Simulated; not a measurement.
# OPr2, a composed functional: a self-consistent calculation at fixed positions

Program: an electronic-structure code (development build), plane waves with its own PAW datasets. The system is an isolated atom, molecule or cluster in a periodic box.

## Input

Lengths are in Å, energies in eV and positions fractional. Keys for the starting density, mixing and convergence are left out.

```yaml
crystal:
  lattice:
    - [10.102862, 0.0, 0.0]
    - [0.0, 12.237303, 0.0]
    - [0.0, 0.0, 10.925709]
  atoms:
    - { symbol: O, position: [0.549729524, 0.445372256, 0.416359303] }
    - { symbol: Pr, position: [0.534542271, 0.628266091, 0.457874692], spin: 2 }
    - { symbol: Pr, position: [0.450270476, 0.371733909, 0.583640697], spin: 2 }
kpoints:
  mp_grid: { grid: [1, 1, 1], shift: [0.0, 0.0, 0.0] }
magnetization:
  spin_polarized: true
scf:
  occupations: { method: fermi_dirac }
hamiltonian:
  pseudopotentials: { kind: paw }
  xc: { exchange: { pbe: 0.11, rpbe: 0.89 }, correlation: lda }
basis:
  ecutwfc: 420
```

## Result

- Free energy: -14599.0119 eV per cell, -4866.3373 eV per atom (its zero depends on the PAW datasets)
- Energy extrapolated to zero smearing: -14598.8476 eV per cell
- Valence electrons: 32
- k-points at the start of the run: 1
- Spin: collinear
- Total spin moment of the cell: about 5.9 μB

Electrons near each atom are the smooth valence density's integral over a sphere (radii in Å: O 0.95, Pr 1.40). The spheres may overlap, only waves up to 11 Å⁻¹ are summed, and the values aren't ionic charges. The spin moments are the program's own, from other spheres that don't overlap.

| Atom | Electrons | Spin moment, μB |
|---|---|---|
| O 1 | 5.58 | -0.06 |
| Pr 2 | 10.49 | 2.42 |
| Pr 3 | 10.50 | 2.41 |

Long-wave Fourier components of the smooth valence density, as its integral over the cell times exp(-iG·r), in electrons:

| h k l | d, Å | Re | Im |
|---|---|---|---|
| 0 1 0 | 12.237 | -22.6 | -2.06 |
| 0 0 1 | 10.926 | -27.0 | -0.24 |
| 1 0 0 | 10.103 | -28.3 | 0.82 |
| 0 1 1 | 8.150 | 24.1 | 1.95 |
| 0 1 -1 | 8.150 | 14.2 | -0.01 |
| 1 1 0 | 7.791 | 16.8 | 0.70 |
| 1 -1 0 | 7.791 | 23.6 | -2.78 |
| 1 0 1 | 7.418 | 27.3 | -0.49 |
| 1 0 -1 | 7.418 | 20.8 | -1.39 |
| 1 1 1 | 6.343 | -21.0 | -1.80 |
| 1 1 -1 | 6.343 | -7.52 | 2.34 |
| 1 -1 1 | 6.343 | -18.1 | 1.79 |
| 1 -1 -1 | 6.343 | -22.1 | 1.82 |
| 0 2 0 | 6.119 | 3.95 | 3.68 |

This state isn't known to be the ground state.
